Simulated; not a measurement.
# Er2H4, PBE: a self-consistent calculation at fixed positions

Program: an electronic-structure code (development build), plane waves with its own PAW datasets. The cell is strained, with displaced atoms. It was generated, and needn't be a real material.

## Input

Lengths are in Å, energies in eV and positions fractional. Keys for the starting density, mixing and convergence are left out.

```yaml
crystal:
  lattice:
    - [-2.463982, -0.064454, 2.436813]
    - [2.466621, 0.177405, 2.439453]
    - [0.241859, 4.938452, 0.112952]
  atoms:
    - { symbol: Er, position: [0.001737, 0.000164, 0.033441] }
    - { symbol: Er, position: [0.469294, 0.480526, 0.513165] }
    - { symbol: H, position: [0.937357, 0.488395, 0.243135] }
    - { symbol: H, position: [0.471933, 0.057646, 0.757949] }
    - { symbol: H, position: [0.995501, 0.525475, 0.793045] }
    - { symbol: H, position: [0.481045, 0.024971, 0.244944] }
kpoints:
  mp_grid: { grid: [5, 5, 4], shift: [0.5, 0.5, 0.0] }
magnetization:
  spin_polarized: false
scf:
  occupations: { method: fermi_dirac }
  lower_state_search: "off"
hamiltonian:
  pseudopotentials: { kind: paw }
  xc: pbe
basis:
  ecutwfc: 420
```

## Result

- Free energy: -24237.8986 eV per cell, -4039.6498 eV per atom (its zero depends on the PAW datasets)
- Energy extrapolated to zero smearing: -24237.3994 eV per cell
- Valence electrons: 48
- k-points at the start of the run: 51
- Spin: not polarised

Electrons near each atom are the smooth valence density's integral over a sphere (radii in Å: Er 1.40, H 0.66). The spheres may overlap, only waves up to 11 Å⁻¹ are summed, and the values aren't ionic charges.

| Atom | Electrons |
|---|---|
| Er 1 | 20.28 |
| Er 2 | 20.22 |
| H 3 | 0.75 |
| H 4 | 0.76 |
| H 5 | 0.72 |
| H 6 | 0.75 |

Long-wave Fourier components of the smooth valence density, as its integral over the cell times exp(-iG·r), in electrons:

| h k l | d, Å | Re | Im |
|---|---|---|---|
| 0 0 1 | 4.917 | 0.03 | -2.34 |
| 1 0 0 | 3.463 | 0.24 | -3.12 |
| 0 1 0 | 3.456 | 0.08 | -2.32 |
| 0 1 1 | 2.973 | 28.4 | -2.46 |
| 1 0 -1 | 2.881 | 27.4 | 6.65 |
| 1 0 1 | 2.784 | 27.7 | -1.46 |
| 0 1 -1 | 2.701 | 26.3 | 5.54 |
| 0 0 2 | 2.458 | 21.3 | -6.88 |
| 1 -1 0 | 2.456 | 22.6 | -0.11 |
| 1 1 0 | 2.436 | 21.8 | 3.66 |
| 1 -1 -1 | 2.289 | -0.40 | 0.40 |
| 1 1 1 | 2.224 | -0.65 | -5.17 |
| 1 1 -1 | 2.144 | 0.84 | -2.07 |
| 1 -1 1 | 2.116 | -0.41 | -2.25 |

This state isn't known to be the ground state.
